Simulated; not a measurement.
# Mn2Sb2S4Br2, a composed functional: a self-consistent calculation at fixed positions

Program: an electronic-structure code (development build), plane waves with its own PAW datasets. The cell is strained, with displaced atoms. It was generated, and needn't be a real material.

## Input

Lengths are in Å, energies in eV and positions fractional. Keys for the starting density, mixing and convergence are left out.

```yaml
crystal:
  lattice:
    - [-0.023378, 3.931919, 0.001152]
    - [6.362196, -2.004414, 0.001392]
    - [0.164726, -0.003881, -9.898188]
  atoms:
    - { symbol: Mn, position: [0.02102, 0.996609, 0.495832] }
    - { symbol: Sb, position: [0.280255, 0.577156, 0.80236] }
    - { symbol: Sb, position: [0.606573, 0.446381, 0.20804] }
    - { symbol: S, position: [0.926565, 0.826979, 0.720311] }
    - { symbol: S, position: [0.103814, 0.179373, 0.246841] }
    - { symbol: Br, position: [0.261086, 0.704284, 0.398886] }
    - { symbol: Br, position: [0.625286, 0.237941, 0.614357] }
    - { symbol: S, position: [0.309582, 0.693662, 0.059226] }
    - { symbol: S, position: [0.615856, 0.271562, 0.927648] }
    - { symbol: Mn, position: [0.04198, 0.035187, 0.985232] }
kpoints:
  mp_grid: { grid: [5, 3, 2], shift: [0.5, 0.0, 0.0] }
magnetization:
  spin_polarized: false
scf:
  occupations: { method: fermi_dirac }
  lower_state_search: "off"
hamiltonian:
  pseudopotentials: { kind: paw }
  xc: { exchange: { b88: 0.19, slater: 0.81 }, correlation: lda }
basis:
  ecutwfc: 420
```

## Result

- Free energy: -29431.5076 eV per cell, -2943.1508 eV per atom (its zero depends on the PAW datasets)
- Energy extrapolated to zero smearing: -29431.1994 eV per cell
- Valence electrons: 98
- k-points at the start of the run: 16
- Spin: not polarised

Electrons near each atom are the smooth valence density's integral over a sphere (radii in Å: Mn 1.40, Sb 1.40, S 1.32, Br 1.40). The spheres may overlap, only waves up to 11 Å⁻¹ are summed, and the values aren't ionic charges.

| Atom | Electrons |
|---|---|
| Mn 1 | 13.98 |
| Sb 2 | 12.87 |
| Sb 3 | 13.02 |
| S 4 | 5.21 |
| S 5 | 5.34 |
| Br 6 | 6.01 |
| Br 7 | 5.99 |
| S 8 | 5.15 |
| S 9 | 5.16 |
| Mn 10 | 13.93 |

Long-wave Fourier components of the smooth valence density, as its integral over the cell times exp(-iG·r), in electrons:

| h k l | d, Å | Re | Im |
|---|---|---|---|
| 0 0 1 | 9.898 | 7.34 | 1.42 |
| 0 1 0 | 6.349 | 4.12 | -1.56 |
| 0 1 1 | 5.384 | -15.4 | -0.05 |
| 0 1 -1 | 5.305 | -1.27 | -6.74 |
| 0 0 2 | 4.949 | 5.46 | 2.78 |
| 0 1 2 | 3.935 | 28.4 | -1.54 |
| 0 1 -2 | 3.873 | 39.9 | -2.40 |
| 1 -1 0 | 3.769 | 20.2 | -3.44 |
| 1 0 0 | 3.743 | 11.7 | -11.0 |
| 1 -1 -1 | 3.528 | 10.4 | 9.91 |
| 1 -1 1 | 3.516 | -8.30 | -4.09 |
| 1 0 1 | 3.506 | 1.36 | 1.32 |
| 1 0 -1 | 3.496 | -10.6 | -7.68 |
| 0 0 3 | 3.299 | -8.72 | 3.97 |

This state isn't known to be the ground state.
